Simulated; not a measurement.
# Si4Cd2As2, r2SCAN: a self-consistent calculation at fixed positions

Program: an electronic-structure code (development build), plane waves with its own PAW datasets. The cell is a known structure type with other elements put in, at an estimated volume. It was generated, and needn't be a real material.

## Input

Lengths are in Å, energies in eV and positions fractional. Keys for the starting density, mixing and convergence are left out.

```yaml
crystal:
  lattice:
    - [4.223334, 3.536261, 0.0]
    - [4.223334, -3.536261, 0.0]
    - [0.0, 0.0, -5.371658]
  atoms:
    - { symbol: Si, position: [0.683, 0.963, 0.722] }
    - { symbol: Si, position: [0.317, 0.037, 0.222] }
    - { symbol: Si, position: [0.963, 0.683, 0.278] }
    - { symbol: Si, position: [0.037, 0.317, 0.778] }
    - { symbol: Cd, position: [0.5052, 0.5052, 0.0] }
    - { symbol: Cd, position: [0.4948, 0.4948, 0.5] }
    - { symbol: As, position: [0.2158, 0.7842, 0.75] }
    - { symbol: As, position: [0.7842, 0.2158, 0.25] }
kpoints:
  mp_grid: { grid: [4, 4, 4], shift: [0.0, 0.0, 0.5] }
magnetization:
  spin_polarized: false
scf:
  occupations: { method: gaussian, width: 0.2805 }
  lower_state_search: "off"
hamiltonian:
  pseudopotentials: { kind: paw }
  xc: r2scan
basis:
  ecutwfc: 500
```

## Result

- Free energy: -28813.4910 eV per cell, -3601.6864 eV per atom (its zero depends on the PAW datasets)
- Energy extrapolated to zero smearing: -28813.4115 eV per cell
- Valence electrons: 86
- k-points at the start of the run: 14
- Spin: not polarised

Electrons near each atom are the smooth valence density's integral over a sphere (radii in Å: Si 1.40, Cd 1.40, As 1.40). The spheres may overlap, only waves up to 11 Å⁻¹ are summed, and the values aren't ionic charges.

| Atom | Electrons |
|---|---|
| Si 1 | 2.81 |
| Si 2 | 2.81 |
| Si 3 | 2.81 |
| Si 4 | 2.81 |
| Cd 5 | 19.05 |
| Cd 6 | 19.05 |
| As 7 | 14.16 |
| As 8 | 14.16 |

Long-wave Fourier components of the smooth valence density, as its integral over the cell times exp(-iG·r), in electrons:

| h k l | d, Å | Re | Im |
|---|---|---|---|
| 0 1 0 | 5.423 | -26.2 | 0.00 |
| 1 0 0 | 5.423 | -26.2 | 0.00 |
| 1 1 0 | 4.223 | 51.1 | 0.00 |
| 0 1 1 | 3.816 | -20.1 | 0.30 |
| 0 1 -1 | 3.816 | 20.1 | 0.30 |
| 1 0 1 | 3.816 | 20.1 | 0.30 |
| 1 0 -1 | 3.816 | -20.1 | 0.30 |
| 1 -1 0 | 3.536 | 8.34 | 0.00 |
| 1 1 1 | 3.320 | 0.00 | -2.59 |
| 1 1 -1 | 3.320 | 0.00 | -2.59 |
| 1 -1 1 | 2.954 | 4.67 | 0.00 |
| 1 -1 -1 | 2.954 | -4.67 | 0.00 |
| 0 2 0 | 2.711 | 8.17 | 0.00 |
| 2 0 0 | 2.711 | 8.17 | 0.00 |

This state isn't known to be the ground state.
